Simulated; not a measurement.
# Mn6Se8, r2SCAN: a self-consistent calculation at fixed positions

Program: an electronic-structure code (development build), plane waves with its own PAW datasets. The cell is a known structure type with other elements put in, at an estimated volume. It was generated, and needn't be a real material.

## Input

Lengths are in Å, energies in eV and positions fractional. Keys for the starting density, mixing and convergence are left out.

```yaml
crystal:
  lattice:
    - [-4.036506, 4.036506, 4.036506]
    - [4.036506, -4.036506, 4.036506]
    - [4.036506, 4.036506, -4.036506]
  atoms:
    - { symbol: Mn, position: [0.25, 0.625, 0.375] }
    - { symbol: Mn, position: [0.375, 0.25, 0.625] }
    - { symbol: Mn, position: [0.75, 0.875, 0.125] }
    - { symbol: Mn, position: [0.125, 0.75, 0.875] }
    - { symbol: Mn, position: [0.625, 0.375, 0.25] }
    - { symbol: Mn, position: [0.875, 0.125, 0.75] }
    - { symbol: Se, position: [0.15, 0.15, 0.15] }
    - { symbol: Se, position: [0.85, 0.5, 0.0] }
    - { symbol: Se, position: [0.5, 0.0, 0.35] }
    - { symbol: Se, position: [0.0, 0.85, 0.5] }
    - { symbol: Se, position: [0.35, 0.5, 0.0] }
    - { symbol: Se, position: [0.65, 0.65, 0.65] }
    - { symbol: Se, position: [0.0, 0.35, 0.5] }
    - { symbol: Se, position: [0.5, 0.0, 0.85] }
kpoints:
  mp_grid: { grid: [3, 3, 3], shift: [0.0, 0.0, 0.0] }
magnetization:
  spin_polarized: false
scf:
  occupations: { method: fermi_dirac }
  lower_state_search: "off"
hamiltonian:
  pseudopotentials: { kind: paw }
  xc: r2scan
basis:
  ecutwfc: 500
```

## Result

- Free energy: -67236.7172 eV per cell, -4802.6227 eV per atom (its zero depends on the PAW datasets)
- Energy extrapolated to zero smearing: -67236.1411 eV per cell
- Valence electrons: 218
- k-points at the start of the run: 4
- Spin: not polarised

Electrons near each atom are the smooth valence density's integral over a sphere (radii in Å: Mn 1.40, Se 1.40). The spheres may overlap, only waves up to 11 Å⁻¹ are summed, and the values aren't ionic charges.

| Atom | Electrons |
|---|---|
| Mn 1 | 14.02 |
| Mn 2 | 14.02 |
| Mn 3 | 14.02 |
| Mn 4 | 14.02 |
| Mn 5 | 14.02 |
| Mn 6 | 14.02 |
| Se 7 | 14.97 |
| Se 8 | 14.97 |
| Se 9 | 14.97 |
| Se 10 | 14.97 |
| Se 11 | 14.97 |
| Se 12 | 14.97 |
| Se 13 | 14.97 |
| Se 14 | 14.97 |

Long-wave Fourier components of the smooth valence density, as its integral over the cell times exp(-iG·r), in electrons:

| h k l | d, Å | Re | Im |
|---|---|---|---|
| 0 1 1 | 3.296 | -8.15 | 8.96 |
| 0 1 -2 | 3.296 | -8.15 | 8.96 |
| 0 2 -1 | 3.296 | 8.15 | 8.96 |
| 1 0 1 | 3.296 | -8.15 | 8.96 |
| 1 0 -2 | 3.296 | 8.15 | -8.96 |
| 1 1 0 | 3.296 | -8.15 | 8.96 |
| 1 1 -2 | 3.296 | 8.15 | -8.96 |
| 1 -2 0 | 3.296 | -8.15 | 8.96 |
| 1 -2 1 | 3.296 | 8.15 | -8.96 |
| 2 0 -1 | 3.296 | -8.15 | -8.96 |
| 2 -1 0 | 3.296 | 8.15 | 8.96 |
| 2 -1 -1 | 3.296 | 8.15 | 8.96 |
| 0 0 2 | 2.854 | 9.07 | 0.00 |
| 0 2 0 | 2.854 | 9.07 | 0.00 |

This state isn't known to be the ground state.
